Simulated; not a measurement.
# N2Ti2I2, BLYP: a self-consistent calculation at fixed positions

Program: an electronic-structure code (development build), plane waves with its own PAW datasets. The cell is a slab in vacuum. It was generated, and needn't be a real material.

## Input

Lengths are in Å, energies in eV and positions fractional. Keys for the starting density, mixing and convergence are left out.

```yaml
crystal:
  lattice:
    - [3.498657, 0.0, 0.0]
    - [0.118433, 8.771315, 0.0]
    - [0.0, 0.0, 19.04622848]
  atoms:
    - { symbol: "N", position: [0.024265, 0.971573, 0.45055146] }
    - { symbol: "N", position: [0.489289, 0.032873, 0.54521056] }
    - { symbol: Ti, position: [0.480173, 0.083894, 0.44628258] }
    - { symbol: Ti, position: [0.011802, 0.911268, 0.55371742] }
    - { symbol: I, position: [0.014563, 0.314055, 0.44948241] }
    - { symbol: I, position: [0.515647, 0.683944, 0.5445041] }
kpoints:
  mp_grid: { grid: [5, 2, 1], shift: [0.0, 0.5, 0.0] }
magnetization:
  spin_polarized: false
scf:
  occupations: { method: fermi_dirac, width: 0.0446 }
  lower_state_search: "off"
hamiltonian:
  pseudopotentials: { kind: paw }
  xc: blyp
efield:
  axis: 3
  dipole_correction: true
basis:
  ecutwfc: 420
```

## Result

- Free energy: -20848.4589 eV per cell, -3474.7432 eV per atom (its zero depends on the PAW datasets)
- Energy extrapolated to zero smearing: -20848.4589 eV per cell
- Valence electrons: 68
- k-points at the start of the run: 5
- Spin: not polarised

Electrons near each atom are the smooth valence density's integral over a sphere (radii in Å: N 1.02, Ti 1.40, I 1.40). The spheres may overlap, only waves up to 11 Å⁻¹ are summed, and the values aren't ionic charges.

| Atom | Electrons |
|---|---|
| N 1 | 4.85 |
| N 2 | 4.84 |
| Ti 3 | 11.48 |
| Ti 4 | 11.20 |
| I 5 | 15.23 |
| I 6 | 15.22 |

Long-wave Fourier components of the smooth valence density, as the integral over the cell of the density times exp(-iG·r), in electrons:

| h k l | d, Å | Re | Im |
|---|---|---|---|
| 0 0 1 | 19.046 | -63.8 | -0.74 |
| 0 0 2 | 9.523 | 52.1 | 1.23 |
| 0 1 0 | 8.771 | 15.8 | 0.05 |
| 0 1 1 | 7.967 | -26.2 | -0.21 |
| 0 1 -1 | 7.967 | -3.23 | -0.17 |
| 0 1 2 | 6.452 | 32.8 | 0.64 |
| 0 1 -2 | 6.452 | -9.14 | 0.53 |
| 0 0 3 | 6.349 | -35.5 | -1.30 |
| 0 1 3 | 5.143 | -34.7 | -1.20 |
| 0 1 -3 | 5.143 | 19.4 | -0.97 |
| 0 0 4 | 4.762 | 17.4 | 0.92 |
| 0 2 0 | 4.386 | -1.58 | -0.18 |
| 0 2 1 | 4.274 | 2.90 | 0.39 |
| 0 2 -1 | 4.274 | 0.15 | 0.19 |

This state isn't known to be the ground state.
